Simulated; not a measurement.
# Te4Ag2Sb2, PBE: a self-consistent calculation at fixed positions

Program: an electronic-structure code (development build), plane waves with its own PAW datasets. The cell is disordered. It was generated, and needn't be a real material.

## Input

Lengths are in Å, energies in eV and positions fractional. Keys for the starting density, mixing and convergence are left out.

```yaml
crystal:
  lattice:
    - [5.488762, -0.580522, -0.323122]
    - [0.073654, 8.301981, 0.396614]
    - [0.555548, -0.988201, 5.400058]
  atoms:
    - { symbol: Te, position: [0.024433, 0.330504, 0.37913] }
    - { symbol: Te, position: [0.690297, 0.689847, 0.735773] }
    - { symbol: Te, position: [0.52267, 0.277092, 0.67908] }
    - { symbol: Te, position: [0.355018, 0.07207, 0.110708] }
    - { symbol: Ag, position: [0.127186, 0.521539, 0.907755] }
    - { symbol: Ag, position: [0.223837, 0.756842, 0.474493] }
    - { symbol: Sb, position: [0.565684, 0.480668, 0.229671] }
    - { symbol: Sb, position: [0.76057, 0.875603, 0.266441] }
kpoints:
  mp_grid: { grid: [4, 3, 4], shift: [0.5, 0.5, 0.0] }
magnetization:
  spin_polarized: false
scf:
  occupations: { method: fermi_dirac }
  lower_state_search: "off"
hamiltonian:
  pseudopotentials: { kind: paw }
  xc: pbe
basis:
  ecutwfc: 420
```

## Result

- Free energy: -56067.4085 eV per cell, -7008.4261 eV per atom (its zero depends on the PAW datasets)
- Energy extrapolated to zero smearing: -56067.3224 eV per cell
- Valence electrons: 132
- k-points at the start of the run: 24
- Spin: not polarised

Electrons near each atom are the smooth valence density's integral over a sphere (radii in Å: Te 1.40, Ag 1.40, Sb 1.40). The spheres may overlap, only waves up to 11 Å⁻¹ are summed, and the values aren't ionic charges.

| Atom | Electrons |
|---|---|
| Te 1 | 13.96 |
| Te 2 | 13.98 |
| Te 3 | 13.96 |
| Te 4 | 13.93 |
| Ag 5 | 17.85 |
| Ag 6 | 17.84 |
| Sb 7 | 12.91 |
| Sb 8 | 12.87 |

Long-wave Fourier components of the smooth valence density, as the integral over the cell of the density times exp(-iG·r), in electrons:

| h k l | d, Å | Re | Im |
|---|---|---|---|
| 0 1 0 | 8.205 | -22.6 | 8.15 |
| 1 0 0 | 5.495 | -9.30 | -9.22 |
| 0 0 1 | 5.463 | -8.52 | -10.6 |
| 0 1 -1 | 4.838 | 1.60 | 8.25 |
| 1 -1 0 | 4.773 | -3.26 | -4.79 |
| 1 1 0 | 4.384 | -13.8 | 7.93 |
| 0 1 1 | 4.304 | -5.03 | -21.2 |
| 0 2 0 | 4.103 | -8.31 | 7.38 |
| 1 0 1 | 3.973 | -4.12 | -5.73 |
| 1 -1 1 | 3.821 | 11.2 | -7.24 |
| 1 0 -1 | 3.782 | -2.55 | 1.05 |
| 0 2 -1 | 3.499 | 20.9 | -1.76 |
| 1 1 -1 | 3.467 | -9.99 | 9.21 |
| 1 -2 0 | 3.442 | 12.6 | -13.9 |

This state isn't known to be the ground state.
